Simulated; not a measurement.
# CsCd4As3, a composed functional: a self-consistent calculation at fixed positions

Program: an electronic-structure code (development build), plane waves with its own PAW datasets. The cell is strained, with displaced atoms. It was generated, and needn't be a real material.

## Input

Lengths are in Å, energies in eV and positions fractional. Keys for the starting density, mixing and convergence are left out.

```yaml
crystal:
  lattice:
    - [4.488382, -0.014153, 0.007698]
    - [-0.014153, 4.476415, -0.016957]
    - [0.018456, -0.040656, 10.697347]
  atoms:
    - { symbol: Cs, position: [0.992642, 0.992995, 0.505521] }
    - { symbol: Cd, position: [0.010295, 0.501141, 0.163994] }
    - { symbol: Cd, position: [0.485977, 0.982362, 0.167256] }
    - { symbol: Cd, position: [0.019289, 0.515683, 0.839555] }
    - { symbol: Cd, position: [0.486533, 0.981916, 0.838181] }
    - { symbol: As, position: [0.480682, 0.487998, 0.300216] }
    - { symbol: As, position: [0.505821, 0.497614, 0.6992] }
    - { symbol: As, position: [0.008827, 0.003538, 0.996871] }
kpoints:
  mp_grid: { grid: [2, 2, 1], shift: [0, 0, 0] }
magnetization:
  spin_polarized: false
scf:
  occupations: { method: fermi_dirac }
hamiltonian:
  pseudopotentials: { kind: paw }
  xc: { exchange: pbesol, correlation: pbesol, exx: { coeff: 0.311 } }
basis:
  ecutwfc: 420
```

## Result

The hybrid ran on the mesh above. Its free energy and density were then corrected to a 4×4×2 mesh, by adding the change that a PBEsol run showed between the two meshes.

- Free energy: -52962.3246 eV per cell, -6620.2906 eV per atom (its zero depends on the PAW datasets)
- Valence electrons: 134
- k-points at the start of the run: 4
- Spin: not polarised

Electrons near each atom are the smooth valence density's integral over a sphere (radii in Å: Cs 1.40, Cd 1.40, As 1.40). The spheres may overlap, only waves up to 11 Å⁻¹ are summed, and the values aren't ionic charges.

| Atom | Electrons |
|---|---|
| Cs 1 | 6.68 |
| Cd 2 | 18.74 |
| Cd 3 | 18.74 |
| Cd 4 | 18.75 |
| Cd 5 | 18.76 |
| As 6 | 14.11 |
| As 7 | 14.09 |
| As 8 | 14.16 |

Long-wave Fourier components of the smooth valence density, as its integral over the cell times exp(-iG·r), in electrons:

| h k l | d, Å | Re | Im |
|---|---|---|---|
| 0 0 1 | 10.697 | 37.2 | 0.01 |
| 0 0 2 | 5.348 | -34.2 | 0.92 |
| 1 0 0 | 4.488 | -7.25 | -7.38 |
| 0 1 0 | 4.476 | -7.38 | 4.25 |
| 1 0 1 | 4.144 | 13.9 | -3.19 |
| 0 1 -1 | 4.141 | 16.2 | 2.22 |
| 1 0 -1 | 4.134 | 16.2 | -3.89 |
| 0 1 1 | 4.118 | 12.3 | 2.92 |
| 0 0 3 | 3.566 | -33.9 | 3.69 |
| 0 1 -2 | 3.446 | 32.7 | -1.99 |
| 1 0 2 | 3.444 | 35.0 | 2.75 |
| 1 0 -2 | 3.432 | 31.3 | 2.69 |
| 0 1 2 | 3.420 | 30.7 | -1.01 |
| 1 -1 0 | 3.179 | -21.0 | 1.44 |

This state isn't known to be the ground state.
